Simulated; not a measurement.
# ZrAs, a composed functional: a self-consistent calculation at fixed positions

Program: an electronic-structure code (development build), plane waves with its own PAW datasets. The cell is a known structure type with other elements put in, then strained and with its atoms displaced. It was generated, and needn't be a real material.

## Input

Lengths are in Å, energies in eV and positions fractional. Keys for the starting density, mixing and convergence are left out.

```yaml
crystal:
  lattice:
    - [-0.017108, 2.787165, 2.761341]
    - [2.839334, -0.049399, 2.793632]
    - [2.762622, 2.742744, 0.027313]
  atoms:
    - { symbol: Zr, position: [0.870822, 0.996987, 0.069445] }
    - { symbol: As, position: [0.182162, 0.318974, 0.265333] }
kpoints:
  mp_grid: { grid: [6, 6, 6], shift: [0.5, 0.5, 0.0] }
magnetization:
  spin_polarized: false
scf:
  occupations: { method: fermi_dirac }
  lower_state_search: "off"
hamiltonian:
  pseudopotentials: { kind: paw }
  xc: { exchange: { b88: 0.31, rpw86: 0.69 }, correlation: pbe }
basis:
  ecutwfc: 420
```

## Result

- Free energy: -9096.2003 eV per cell, -4548.1002 eV per atom (its zero depends on the PAW datasets)
- Energy extrapolated to zero smearing: -9096.1797 eV per cell
- Valence electrons: 27
- k-points at the start of the run: 108
- Spin: not polarised

Electrons near each atom are the smooth valence density's integral over a sphere (radii in Å: Zr 1.40, As 1.40). The spheres may overlap, only waves up to 11 Å⁻¹ are summed, and the values aren't ionic charges.

| Atom | Electrons |
|---|---|
| Zr 1 | 10.53 |
| As 2 | 14.91 |

Long-wave Fourier components of the smooth valence density, as its integral over the cell times exp(-iG·r), in electrons:

| h k l | d, Å | Re | Im |
|---|---|---|---|
| 0 1 0 | 3.279 | 2.00 | -9.60 |
| 1 0 0 | 3.229 | 8.79 | -5.02 |
| 1 1 1 | 3.204 | 7.02 | 13.0 |
| 0 0 1 | 3.162 | 4.71 | -13.1 |
| 0 1 1 | 2.808 | -3.38 | 2.69 |
| 1 0 1 | 2.788 | -4.09 | -1.14 |
| 1 1 0 | 2.763 | -5.97 | 4.06 |
| 1 -1 0 | 2.013 | 6.86 | 7.63 |
| 1 2 1 | 1.991 | 9.07 | -2.37 |
| 0 1 -1 | 1.964 | 9.41 | -0.96 |
| 2 1 1 | 1.962 | 7.79 | 5.13 |
| 1 0 -1 | 1.949 | 7.00 | 6.36 |
| 1 1 2 | 1.946 | 9.99 | -1.53 |
| 0 2 1 | 1.716 | 6.86 | 2.52 |

This state isn't known to be the ground state.
